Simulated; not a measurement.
# B2Ru3SmBaBeH3, r2SCAN: a self-consistent calculation at fixed positions

Program: an electronic-structure code (development build), plane waves with its own PAW datasets. The cell is a stack of two films. It was generated, and needn't be a real material.

## Input

Lengths are in Å, energies in eV and positions fractional. Keys for the starting density, mixing and convergence are left out.

```yaml
crystal:
  lattice:
    - [3.326222, 0.00073, 0.008441]
    - [-0.001011, -4.581859, -0.026908]
    - [0.022004, 0.050625, 8.645479]
  atoms:
    - { symbol: B, position: [0.493055, 0.263467, 0.500955] }
    - { symbol: B, position: [0.546504, 0.797196, 0.30042] }
    - { symbol: Ru, position: [0.07671, 0.707249, 0.096605] }
    - { symbol: Ru, position: [0.056901, 0.490211, 0.407199] }
    - { symbol: Ru, position: [0.0079, 0.020491, 0.410048] }
    - { symbol: Sm, position: [0.496331, 0.243803, 0.109516] }
    - { symbol: Ba, position: [0.709602, 0.736574, 0.739527] }
    - { symbol: Be, position: [0.238321, 0.282421, 0.888544] }
    - { symbol: H, position: [0.205936, 0.247914, 0.725473] }
    - { symbol: H, position: [0.276051, 0.72906, 0.903802] }
    - { symbol: H, position: [0.754265, 0.268141, 0.924748] }
kpoints:
  mp_grid: { grid: [5, 4, 2], shift: [0.5, 0.0, 0.5] }
magnetization:
  spin_polarized: false
scf:
  occupations: { method: gaussian, width: 0.1216 }
  lower_state_search: standard
hamiltonian:
  pseudopotentials: { kind: paw }
  xc: r2scan
basis:
  ecutwfc: 500
```

## Result

- Free energy: -32339.3777 eV per cell, -2939.9434 eV per atom (its zero depends on the PAW datasets)
- Energy extrapolated to zero smearing: -32339.3502 eV per cell
- Valence electrons: 85
- k-points at the start of the run: 20
- Spin: not polarised

Electrons near each atom are the smooth valence density's integral over a sphere (radii in Å: B 1.15, Ru 1.40, Sm 1.40, Ba 1.40, Be 1.31, H 0.66). The spheres may overlap, only waves up to 11 Å⁻¹ are summed, and the values aren't ionic charges.

| Atom | Electrons |
|---|---|
| B 1 | 3.05 |
| B 2 | 2.89 |
| Ru 3 | 15.31 |
| Ru 4 | 15.90 |
| Ru 5 | 15.98 |
| Sm 6 | 14.28 |
| Ba 7 | 7.54 |
| Be 8 | 2.60 |
| H 9 | 0.70 |
| H 10 | 0.72 |
| H 11 | 0.76 |

Long-wave Fourier components of the smooth valence density, as its integral over the cell times exp(-iG·r), in electrons:

| h k l | d, Å | Re | Im |
|---|---|---|---|
| 0 0 1 | 8.645 | -2.85 | -25.1 |
| 0 1 0 | 4.582 | -3.53 | 1.81 |
| 0 0 2 | 4.322 | 11.9 | 2.40 |
| 0 1 -1 | 4.068 | 1.11 | 2.61 |
| 0 1 1 | 4.029 | -6.39 | 3.70 |
| 1 0 0 | 3.326 | 16.2 | -6.50 |
| 0 1 -2 | 3.163 | -2.93 | -6.97 |
| 0 1 2 | 3.126 | 1.13 | -2.87 |
| 1 0 1 | 3.110 | -21.0 | -10.5 |
| 1 0 -1 | 3.099 | -7.08 | 7.89 |
| 0 0 3 | 2.882 | -3.16 | -35.9 |
| 1 -1 0 | 2.692 | -2.68 | -8.78 |
| 1 1 0 | 2.691 | -1.37 | 16.2 |
| 1 0 2 | 2.643 | 7.69 | 9.77 |

This state isn't known to be the ground state.
